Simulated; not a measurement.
# As4Bi2, PBE: a self-consistent calculation at fixed positions

Program: an electronic-structure code (development build), plane waves with its own PAW datasets. The cell is a known structure type with other elements put in, at an estimated volume. It was generated, and needn't be a real material.

## Input

Lengths are in Å, energies in eV and positions fractional. Keys for the starting density, mixing and convergence are left out.

```yaml
crystal:
  lattice:
    - [0.0, 3.684749, 0.0]
    - [5.096857, -1.842375, 0.0]
    - [-0.921945, 1.842375, -7.391167]
  atoms:
    - { symbol: As, position: [0.2069, 0.2541, 0.9743] }
    - { symbol: As, position: [0.9271, 0.7459, 0.0257] }
    - { symbol: Bi, position: [0.8444, 0.3844, 0.6956] }
    - { symbol: Bi, position: [0.1556, 0.6156, 0.3044] }
    - { symbol: As, position: [0.5828, 0.7968, 0.6072] }
    - { symbol: As, position: [0.3932, 0.2032, 0.3928] }
kpoints:
  mp_grid: { grid: [5, 4, 3], shift: [0.0, 0.0, 0.0] }
magnetization:
  spin_polarized: false
scf:
  occupations: { method: fermi_dirac }
  lower_state_search: "off"
hamiltonian:
  pseudopotentials: { kind: paw }
  xc: pbe
basis:
  ecutwfc: 420
```

## Result

- Free energy: -44214.6134 eV per cell, -7369.1022 eV per atom (its zero depends on the PAW datasets)
- Energy extrapolated to zero smearing: -44214.5593 eV per cell
- Valence electrons: 90
- k-points at the start of the run: 31
- Spin: not polarised

Electrons near each atom are the smooth valence density's integral over a sphere (radii in Å: As 1.40, Bi 1.40). The spheres may overlap, only waves up to 11 Å⁻¹ are summed, and the values aren't ionic charges.

| Atom | Electrons |
|---|---|
| As 1 | 13.89 |
| As 2 | 13.89 |
| Bi 3 | 12.86 |
| Bi 4 | 12.86 |
| As 5 | 13.89 |
| As 6 | 13.89 |

Long-wave Fourier components of the smooth valence density, as its integral over the cell times exp(-iG·r), in electrons:

| h k l | d, Å | Re | Im |
|---|---|---|---|
| 0 0 1 | 7.391 | -3.15 | 0.00 |
| 0 1 0 | 5.058 | -10.5 | 0.00 |
| 0 1 -1 | 4.438 | -3.58 | 0.00 |
| 0 1 1 | 3.952 | 1.48 | 0.00 |
| 0 0 2 | 3.696 | 11.7 | 0.00 |
| 1 0 0 | 3.403 | 4.64 | -6.96 |
| 1 -1 1 | 3.403 | 4.65 | -6.97 |
| 1 -1 0 | 3.340 | 4.12 | -6.08 |
| 1 0 1 | 3.340 | 4.10 | -6.08 |
| 0 1 -2 | 3.177 | -8.50 | 0.00 |
| 1 0 -1 | 2.891 | 37.3 | -2.56 |
| 1 -1 2 | 2.891 | 37.3 | -2.57 |
| 0 1 2 | 2.822 | 27.1 | 0.00 |
| 1 -1 -1 | 2.778 | 22.8 | -6.06 |

This state isn't known to be the ground state.
